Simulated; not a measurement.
# Be5Au, a composed functional: a self-consistent calculation at fixed positions

Program: an electronic-structure code (development build), plane waves with its own PAW datasets. The cell matches entry 1510596 of the Crystallography Open Database, at 0.968 times its volume per atom.

## Input

Lengths are in Å, energies in eV and positions fractional. Keys for the starting density, mixing and convergence are left out.

```yaml
crystal:
  lattice:
    - [0.0, 3.01568922, 3.01568922]
    - [3.01568922, 0.0, 3.01568922]
    - [3.01568922, 3.01568922, 0.0]
  atoms:
    - { symbol: Be, position: [0.625, 0.625, 0.625] }
    - { symbol: Be, position: [0.125, 0.625, 0.625] }
    - { symbol: Be, position: [0.625, 0.625, 0.125] }
    - { symbol: Be, position: [0.625, 0.125, 0.625] }
    - { symbol: Au, position: [0.0, 0.0, 0.0] }
    - { symbol: Be, position: [0.25, 0.25, 0.25] }
kpoints:
  mp_grid: { grid: [5, 5, 5], shift: [0.0, 0.0, 0.0] }
magnetization:
  spin_polarized: false
scf:
  occupations: { method: fermi_dirac }
  lower_state_search: "off"
hamiltonian:
  pseudopotentials: { kind: paw }
  xc: { exchange: r2scan, correlation: pbesol }
basis:
  ecutwfc: 500
```

## Result

- Free energy: -13646.5386 eV per cell, -2274.4231 eV per atom (its zero depends on the PAW datasets)
- Energy extrapolated to zero smearing: -13646.5191 eV per cell
- Valence electrons: 29
- k-points at the start of the run: 10
- Spin: not polarised

Electrons near each atom are the smooth valence density's integral over a sphere (radii in Å: Be 1.31, Au 1.40). The spheres may overlap, only waves up to 11 Å⁻¹ are summed, and the values aren't ionic charges.

| Atom | Electrons |
|---|---|
| Be 1 | 2.52 |
| Be 2 | 2.52 |
| Be 3 | 2.52 |
| Be 4 | 2.52 |
| Au 5 | 18.24 |
| Be 6 | 1.94 |

Long-wave Fourier components of the smooth valence density, as its integral over the cell times exp(-iG·r), in electrons:

| h k l | d, Å | Re | Im |
|---|---|---|---|
| 0 0 1 | 3.482 | 11.9 | 0.48 |
| 0 1 0 | 3.482 | 11.9 | 0.48 |
| 1 0 0 | 3.482 | 11.9 | 0.48 |
| 1 1 1 | 3.482 | 11.9 | -0.48 |
| 0 1 1 | 3.016 | 11.2 | 0.00 |
| 1 0 1 | 3.016 | 11.2 | 0.00 |
| 1 1 0 | 3.016 | 11.2 | 0.00 |
| 0 1 -1 | 2.132 | 7.96 | 0.00 |
| 1 0 -1 | 2.132 | 7.96 | 0.00 |
| 1 1 2 | 2.132 | 7.96 | 0.00 |
| 1 2 1 | 2.132 | 7.96 | 0.00 |
| 1 -1 0 | 2.132 | 7.96 | 0.00 |
| 2 1 1 | 2.132 | 7.96 | 0.00 |
| 0 1 2 | 1.819 | 5.78 | -0.14 |

This state isn't known to be the ground state.
